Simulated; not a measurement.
# SbNi2Li3O6, r2SCAN: a self-consistent calculation at fixed positions

Program: an electronic-structure code (development build), plane waves with its own PAW datasets. The cell matches entry 7017668 of the Crystallography Open Database, at 0.967 times its volume per atom.

## Input

Lengths are in Å, energies in eV and positions fractional. Keys for the starting density, mixing and convergence are left out.

```yaml
crystal:
  lattice:
    - [2.56268506, 4.43421454, 0.0]
    - [2.56268506, -4.43421454, 0.0]
    - [1.7189887, 0.0, -4.80226057]
  atoms:
    - { symbol: Sb, position: [0.0, 0.0, 0.0] }
    - { symbol: Ni, position: [0.3337, 0.6663, 0.0] }
    - { symbol: Ni, position: [0.6663, 0.3337, 0.0] }
    - { symbol: Li, position: [0.164, 0.836, 0.5] }
    - { symbol: Li, position: [0.836, 0.164, 0.5] }
    - { symbol: Li, position: [0.5, 0.5, 0.5] }
    - { symbol: O, position: [0.7632, 0.7632, 0.771] }
    - { symbol: O, position: [0.2368, 0.2368, 0.229] }
    - { symbol: O, position: [0.4083, 0.0873, 0.7717] }
    - { symbol: O, position: [0.9127, 0.5917, 0.2283] }
    - { symbol: O, position: [0.5917, 0.9127, 0.2283] }
    - { symbol: O, position: [0.0873, 0.4083, 0.7717] }
kpoints:
  mp_grid: { grid: [4, 4, 4], shift: [0.0, 0.0, 0.5] }
magnetization:
  spin_polarized: false
scf:
  occupations: { method: fermi_dirac }
  lower_state_search: "off"
hamiltonian:
  pseudopotentials: { kind: paw }
  xc: r2scan
basis:
  ecutwfc: 500
```

## Result

- Free energy: -22218.8926 eV per cell, -1851.5744 eV per atom (its zero depends on the PAW datasets)
- Energy extrapolated to zero smearing: -22218.6975 eV per cell
- Valence electrons: 96
- k-points at the start of the run: 20
- Spin: not polarised

Electrons near each atom are the smooth valence density's integral over a sphere (radii in Å: Sb 1.40, Ni 1.38, Li 1.40, O 0.95). The spheres may overlap, only waves up to 11 Å⁻¹ are summed, and the values aren't ionic charges.

| Atom | Electrons |
|---|---|
| Sb 1 | 14.12 |
| Ni 2 | 17.95 |
| Ni 3 | 17.95 |
| Li 4 | 3.22 |
| Li 5 | 3.22 |
| Li 6 | 3.27 |
| O 7 | 5.79 |
| O 8 | 5.79 |
| O 9 | 5.77 |
| O 10 | 5.77 |
| O 11 | 5.77 |
| O 12 | 5.77 |

Long-wave Fourier components of the smooth valence density, as the integral over the cell of the density times exp(-iG·r), in electrons:

| h k l | d, Å | Re | Im |
|---|---|---|---|
| 0 0 1 | 4.802 | 40.6 | 0.00 |
| 1 -1 0 | 4.434 | -2.66 | 0.00 |
| 0 1 0 | 4.239 | -3.43 | 0.00 |
| 1 0 0 | 4.239 | -3.43 | 0.00 |
| 0 1 1 | 3.781 | -3.92 | 0.00 |
| 1 0 1 | 3.781 | -3.92 | 0.00 |
| 1 -1 1 | 3.258 | -4.66 | 0.00 |
| 1 -1 -1 | 3.258 | -4.66 | 0.00 |
| 0 1 -1 | 2.794 | -5.44 | 0.00 |
| 1 0 -1 | 2.794 | -5.44 | 0.00 |
| 1 1 1 | 2.524 | 23.2 | 0.00 |
| 1 -2 0 | 2.521 | 27.7 | 0.00 |
| 2 -1 0 | 2.521 | 27.7 | 0.00 |
| 0 1 2 | 2.419 | -5.36 | 0.00 |

This state isn't known to be the ground state. Spin polarisation was switched off, and a magnetic state may lie much lower.
